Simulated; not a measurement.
# Ga6Nd2, PBE: a self-consistent calculation at fixed positions

Program: an electronic-structure code (development build), plane waves with its own PAW datasets. The cell matches entry 1522433 of the Crystallography Open Database, at 0.996 times its volume per atom.

## Input

Lengths are in Å, energies in eV and positions fractional. Keys for the starting density, mixing and convergence are left out.

```yaml
crystal:
  lattice:
    - [4.67016869, 4.67016869, 0.0]
    - [0.0, 4.67016869, 4.67016869]
    - [4.67016869, 0.0, 4.67016869]
  atoms:
    - { symbol: Ga, position: [0.0, 0.5, 0.0] }
    - { symbol: Ga, position: [0.5, 0.0, 0.5] }
    - { symbol: Ga, position: [0.0, 0.0, 0.5] }
    - { symbol: Ga, position: [0.5, 0.5, 0.0] }
    - { symbol: Ga, position: [0.0, 0.5, 0.5] }
    - { symbol: Ga, position: [0.5, 0.0, 0.0] }
    - { symbol: Nd, position: [0.0, 0.0, 0.0], spin: 3.0 }
    - { symbol: Nd, position: [0.5, 0.5, 0.5], spin: -3.0 }
kpoints:
  mp_grid: { grid: [4, 4, 4], shift: [0.0, 0.0, 0.0] }
magnetization:
  spin_polarized: true
scf:
  occupations: { method: fermi_dirac, width: 0.0127 }
hamiltonian:
  pseudopotentials: { kind: paw }
  xc: pbe
basis:
  ecutwfc: 420
```

## Result

- Free energy: -37362.9260 eV per cell, -4670.3658 eV per atom (its zero depends on the PAW datasets)
- Energy extrapolated to zero smearing: -37362.9223 eV per cell
- Valence electrons: 106
- k-points at the start of the run: 36 (the crystal's symmetry wasn't imposed)
- Spin: collinear
- Total spin moment of the cell: about 0.0 μB

Electrons near each atom are the smooth valence density's integral over a sphere (radii in Å: Ga 1.40, Nd 1.40). The spheres may overlap, only waves up to 11 Å⁻¹ are summed, and the values aren't ionic charges. The spin moments are the program's own, from other spheres that don't overlap.

| Atom | Electrons | Spin moment, μB |
|---|---|---|
| Ga 1 | 11.66 | 0.00 |
| Ga 2 | 11.66 | 0.00 |
| Ga 3 | 11.66 | 0.00 |
| Ga 4 | 11.66 | 0.00 |
| Ga 5 | 11.66 | 0.00 |
| Ga 6 | 11.66 | 0.00 |
| Nd 7 | 11.41 | 3.40 |
| Nd 8 | 11.41 | -3.40 |

Long-wave Fourier components of the smooth valence density, as its integral over the cell times exp(-iG·r), in electrons:

| h k l | d, Å | Re | Im |
|---|---|---|---|
| 1 1 0 | 4.670 | -2.14 | 0.00 |
| 0 1 1 | 4.670 | -2.14 | 0.00 |
| 1 0 1 | 4.670 | -2.14 | 0.00 |
| 1 2 1 | 3.302 | -4.50 | 0.00 |
| 1 -1 0 | 3.302 | -4.50 | 0.00 |
| 2 1 1 | 3.302 | -4.50 | 0.00 |
| 0 1 -1 | 3.302 | -4.48 | 0.00 |
| 1 0 -1 | 3.302 | -4.48 | 0.00 |
| 1 1 2 | 3.302 | -4.48 | 0.00 |
| 0 2 0 | 2.696 | 62.2 | 0.00 |
| 0 0 2 | 2.696 | 62.3 | 0.00 |
| 2 0 0 | 2.696 | 62.2 | 0.00 |
| 2 2 2 | 2.696 | 62.2 | 0.00 |
| 2 2 0 | 2.335 | 55.5 | 0.00 |

This state isn't known to be the ground state. An open f shell has many self-consistent states, and a run often ends in a higher one.
